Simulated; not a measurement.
# As4, r2SCAN: a self-consistent calculation at fixed positions

Program: an electronic-structure code (development build), plane waves with its own PAW datasets. The cell matches entry 9008573 of the Crystallography Open Database, at 1.042 times its volume per atom.

## Input

Lengths are in Å, energies in eV and positions fractional. Keys for the starting density, mixing and convergence are left out.

```yaml
crystal:
  lattice:
    - [-1.84019005, 0.0, 5.5560559]
    - [0.0, -4.51176072, 0.0]
    - [1.84019005, 0.0, 5.5560559]
  atoms:
    - { symbol: As, position: [0.098, 0.91, 0.098] }
    - { symbol: As, position: [0.598, 0.59, 0.598] }
    - { symbol: As, position: [0.902, 0.09, 0.902] }
    - { symbol: As, position: [0.402, 0.41, 0.402] }
kpoints:
  mp_grid: { grid: [5, 4, 5], shift: [0.0, 0.5, 0.0] }
magnetization:
  spin_polarized: false
scf:
  occupations: { method: fermi_dirac, width: 0.0106 }
  lower_state_search: "off"
hamiltonian:
  pseudopotentials: { kind: paw }
  xc: r2scan
basis:
  ecutwfc: 500
```

## Result

- Free energy: -19457.5881 eV per cell, -4864.3970 eV per atom (its zero depends on the PAW datasets)
- Energy extrapolated to zero smearing: -19457.5881 eV per cell
- Valence electrons: 60
- k-points at the start of the run: 18
- Spin: not polarised

Electrons near each atom are the smooth valence density's integral over a sphere (radii in Å: As 1.40). The spheres may overlap, only waves up to 11 Å⁻¹ are summed, and the values aren't ionic charges.

| Atom | Electrons |
|---|---|
| As 1 | 14.31 |
| As 2 | 14.31 |
| As 3 | 14.31 |
| As 4 | 14.31 |

Long-wave Fourier components of the smooth valence density, as its integral over the cell times exp(-iG·r), in electrons:

| h k l | d, Å | Re | Im |
|---|---|---|---|
| 1 0 1 | 5.556 | 17.3 | 0.00 |
| 1 1 1 | 3.502 | 22.1 | 0.00 |
| 1 -1 1 | 3.502 | -22.1 | 0.00 |
| 2 0 2 | 2.778 | -29.6 | 0.00 |
| 0 1 1 | 2.762 | 26.3 | 0.00 |
| 0 1 -1 | 2.762 | 26.3 | 0.00 |
| 1 1 0 | 2.762 | 26.3 | 0.00 |
| 1 -1 0 | 2.762 | 26.3 | 0.00 |
| 2 1 2 | 2.366 | 11.5 | 0.00 |
| 2 -1 2 | 2.366 | -11.5 | 0.00 |
| 1 1 2 | 2.260 | -7.55 | 0.00 |
| 1 -1 2 | 2.260 | -7.55 | 0.00 |
| 2 1 1 | 2.260 | -7.55 | 0.00 |
| 2 -1 1 | 2.260 | -7.55 | 0.00 |

This state isn't known to be the ground state.
